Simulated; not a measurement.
# Pd2Si2La, a composed functional: a self-consistent calculation at fixed positions

Program: an electronic-structure code (development build), plane waves with its own PAW datasets. The cell is strained, with displaced atoms. It was generated, and needn't be a real material.

## Input

Lengths are in Å, energies in eV and positions fractional. Keys for the starting density, mixing and convergence are left out.

```yaml
crystal:
  lattice:
    - [0.150098, 4.386458, -0.014445]
    - [4.321644, 0.150098, 0.014539]
    - [2.219052, 2.284988, -4.843329]
  atoms:
    - { symbol: Pd, position: [0.749731, 0.235906, 0.517334] }
    - { symbol: Pd, position: [0.282215, 0.801144, 0.449281] }
    - { symbol: Si, position: [0.389323, 0.4014, 0.234373] }
    - { symbol: Si, position: [0.649369, 0.604915, 0.759739] }
    - { symbol: La, position: [0.042267, 0.919149, 0.006064] }
kpoints:
  mp_grid: { grid: [5, 5, 4], shift: [0.5, 0.0, 0.5] }
magnetization:
  spin_polarized: false
scf:
  occupations: { method: gaussian, width: 0.1 }
  lower_state_search: "off"
hamiltonian:
  pseudopotentials: { kind: paw }
  xc: { exchange: { slater: 0.89, rpbe: 0.11 }, correlation: pbe }
basis:
  ecutwfc: 420
```

## Result

- Free energy: -20869.1060 eV per cell, -4173.8212 eV per atom (its zero depends on the PAW datasets)
- Energy extrapolated to zero smearing: -20869.1019 eV per cell
- Valence electrons: 55
- k-points at the start of the run: 50
- Spin: not polarised

Electrons near each atom are the smooth valence density's integral over a sphere (radii in Å: Pd 1.40, Si 1.40, La 1.40). The spheres may overlap, only waves up to 11 Å⁻¹ are summed, and the values aren't ionic charges.

| Atom | Electrons |
|---|---|
| Pd 1 | 17.43 |
| Pd 2 | 17.46 |
| Si 3 | 3.69 |
| Si 4 | 3.52 |
| La 5 | 8.25 |

Long-wave Fourier components of the smooth valence density, as the integral over the cell of the density times exp(-iG·r), in electrons:

| h k l | d, Å | Re | Im |
|---|---|---|---|
| 0 0 1 | 4.843 | -21.7 | -3.37 |
| 1 0 1 | 4.000 | -0.48 | -1.50 |
| 1 0 0 | 3.979 | 0.25 | -0.98 |
| 0 1 0 | 3.951 | 7.68 | 2.29 |
| 0 1 1 | 3.930 | 2.97 | 2.69 |
| 1 1 1 | 3.185 | -17.3 | 3.30 |
| 1 -1 0 | 2.972 | -18.2 | -3.26 |
| 1 1 0 | 2.661 | 22.6 | -3.54 |
| 1 1 2 | 2.661 | 23.9 | 0.35 |
| 1 0 2 | 2.607 | 9.97 | -0.33 |
| 0 1 -1 | 2.594 | -4.97 | 3.35 |
| 1 0 -1 | 2.590 | 9.81 | -2.07 |
| 0 1 2 | 2.576 | -1.06 | 0.84 |
| 1 -1 1 | 2.544 | 21.0 | 0.26 |

This state isn't known to be the ground state.
